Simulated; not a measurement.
# Ga2La, a composed functional: a self-consistent calculation at fixed positions

Program: an electronic-structure code (development build), plane waves with its own PAW datasets. The cell is a known structure type with other elements put in, then strained and with its atoms displaced. It was generated, and needn't be a real material.

## Input

Lengths are in Å, energies in eV and positions fractional. Keys for the starting density, mixing and convergence are left out.

```yaml
crystal:
  lattice:
    - [2.272802, 3.884976, -0.011419]
    - [-2.214845, 3.851515, -0.015136]
    - [0.003718, -0.015335, 4.418927]
  atoms:
    - { symbol: Ga, position: [0.300946, 0.342843, 0.492809] }
    - { symbol: Ga, position: [0.527799, 0.697869, 0.428057] }
    - { symbol: La, position: [0.977232, 0.939607, 0.033673] }
kpoints:
  mp_grid: { grid: [5, 5, 4], shift: [0.0, 0.5, 0.0] }
magnetization:
  spin_polarized: false
scf:
  occupations: { method: gaussian, width: 0.0155 }
  lower_state_search: "off"
hamiltonian:
  pseudopotentials: { kind: paw }
  xc: { exchange: r2scan, correlation: pbe }
basis:
  ecutwfc: 500
```

## Result

- Free energy: -13844.7169 eV per cell, -4614.9056 eV per atom (its zero depends on the PAW datasets)
- Energy extrapolated to zero smearing: -13844.7167 eV per cell
- Valence electrons: 37
- k-points at the start of the run: 51
- Spin: not polarised

Electrons near each atom are the smooth valence density's integral over a sphere (radii in Å: Ga 1.40, La 1.40). The spheres may overlap, only waves up to 11 Å⁻¹ are summed, and the values aren't ionic charges.

| Atom | Electrons |
|---|---|
| Ga 1 | 12.14 |
| Ga 2 | 12.21 |
| La 3 | 8.15 |

Long-wave Fourier components of the smooth valence density, as its integral over the cell times exp(-iG·r), in electrons:

| h k l | d, Å | Re | Im |
|---|---|---|---|
| 0 0 1 | 4.419 | -14.1 | -6.63 |
| 1 0 0 | 3.907 | -7.82 | -7.26 |
| 1 1 0 | 3.868 | 0.05 | 0.72 |
| 0 1 0 | 3.857 | -3.80 | 3.27 |
| 1 0 -1 | 2.930 | 14.0 | 4.43 |
| 1 0 1 | 2.924 | 14.7 | 10.9 |
| 1 1 -1 | 2.920 | 10.7 | 3.78 |
| 0 1 -1 | 2.913 | 7.20 | 0.40 |
| 1 1 1 | 2.901 | 4.24 | 1.70 |
| 0 1 1 | 2.898 | 14.5 | 1.92 |
| 2 1 0 | 2.250 | 8.87 | 11.3 |
| 1 -1 0 | 2.244 | 12.9 | 8.07 |
| 1 2 0 | 2.221 | 15.2 | 5.65 |
| 0 0 2 | 2.209 | 13.7 | 5.69 |

This state isn't known to be the ground state.
